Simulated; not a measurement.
# Se8Ho3Cu2K2, PBE: a self-consistent calculation at fixed positions

Program: an electronic-structure code (development build), plane waves with its own PAW datasets. The cell is a crystal's, with a point defect. It was generated, and needn't be a real material.

## Input

Lengths are in Å, energies in eV and positions fractional. Keys for the starting density, mixing and convergence are left out.

```yaml
crystal:
  lattice:
    - [4.11408, 0.007592, 0.004448]
    - [2.044205, -6.777318, 0.144658]
    - [-0.015479, 0.29321, -14.812094]
  atoms:
    - { symbol: Se, position: [0.432889, 0.123154, 0.749864] }
    - { symbol: Se, position: [0.540974, 0.878616, 0.253143] }
    - { symbol: Se, position: [0.98724, 0.99534, 0.997882] }
    - { symbol: Se, position: [0.981826, 0.007434, 0.498156] }
    - { symbol: Se, position: [0.713772, 0.526946, 0.892524] }
    - { symbol: Se, position: [0.264771, 0.467348, 0.389291] }
    - { symbol: Se, position: [0.255593, 0.472532, 0.113162] }
    - { symbol: Se, position: [0.750469, 0.528756, 0.608581] }
    - { symbol: Ho, position: [0.629655, 0.742446, 0.060956] }
    - { symbol: Ho, position: [0.347535, 0.265853, 0.936092] }
    - { symbol: Ho, position: [0.640902, 0.728439, 0.433538] }
    - { symbol: Cu, position: [0.864626, 0.322868, 0.748492] }
    - { symbol: Cu, position: [0.180663, 0.666159, 0.248473] }
    - { symbol: K, position: [0.118876, 0.775139, 0.748734] }
    - { symbol: K, position: [0.884507, 0.220252, 0.251624] }
kpoints:
  mp_grid: { grid: [5, 3, 2], shift: [0.0, 0.0, 0.0] }
magnetization:
  spin_polarized: false
scf:
  occupations: { method: fermi_dirac }
  lower_state_search: "off"
hamiltonian:
  pseudopotentials: { kind: paw }
  xc: pbe
basis:
  ecutwfc: 420
```

## Result

- Free energy: -94045.1179 eV per cell, -6269.6745 eV per atom (its zero depends on the PAW datasets)
- Energy extrapolated to zero smearing: -94044.0365 eV per cell
- Valence electrons: 247
- k-points at the start of the run: 16
- Spin: not polarised

Electrons near each atom are the smooth valence density's integral over a sphere (radii in Å: Se 1.40, Ho 1.40, Cu 1.40, K 1.40). The spheres may overlap, only waves up to 11 Å⁻¹ are summed, and the values aren't ionic charges.

| Atom | Electrons |
|---|---|
| Se 1 | 15.01 |
| Se 2 | 15.08 |
| Se 3 | 15.07 |
| Se 4 | 14.77 |
| Se 5 | 15.11 |
| Se 6 | 15.00 |
| Se 7 | 15.09 |
| Se 8 | 14.79 |
| Ho 9 | 18.88 |
| Ho 10 | 18.89 |
| Ho 11 | 18.87 |
| Cu 12 | 18.43 |
| Cu 13 | 18.54 |
| K 14 | 7.87 |
| K 15 | 7.87 |

Long-wave Fourier components of the smooth valence density, as its integral over the cell times exp(-iG·r), in electrons:

| h k l | d, Å | Re | Im |
|---|---|---|---|
| 0 0 1 | 14.803 | 18.5 | -8.50 |
| 0 0 2 | 7.401 | -0.73 | 15.2 |
| 0 1 0 | 6.777 | -26.8 | 17.3 |
| 0 1 -1 | 6.259 | -51.7 | -16.9 |
| 0 1 1 | 6.069 | 50.5 | -13.0 |
| 0 1 -2 | 5.103 | -4.27 | 13.5 |
| 0 0 3 | 4.934 | 8.79 | -14.9 |
| 0 1 2 | 4.900 | 19.9 | 11.6 |
| 0 1 -3 | 4.069 | -1.69 | -3.14 |
| 1 0 0 | 3.941 | -6.39 | 8.32 |
| 1 1 0 | 3.933 | -11.0 | -13.6 |
| 0 1 3 | 3.914 | 2.97 | -3.73 |
| 1 0 1 | 3.817 | -37.9 | -4.84 |
| 1 1 -1 | 3.814 | -37.4 | 8.93 |

This state isn't known to be the ground state.
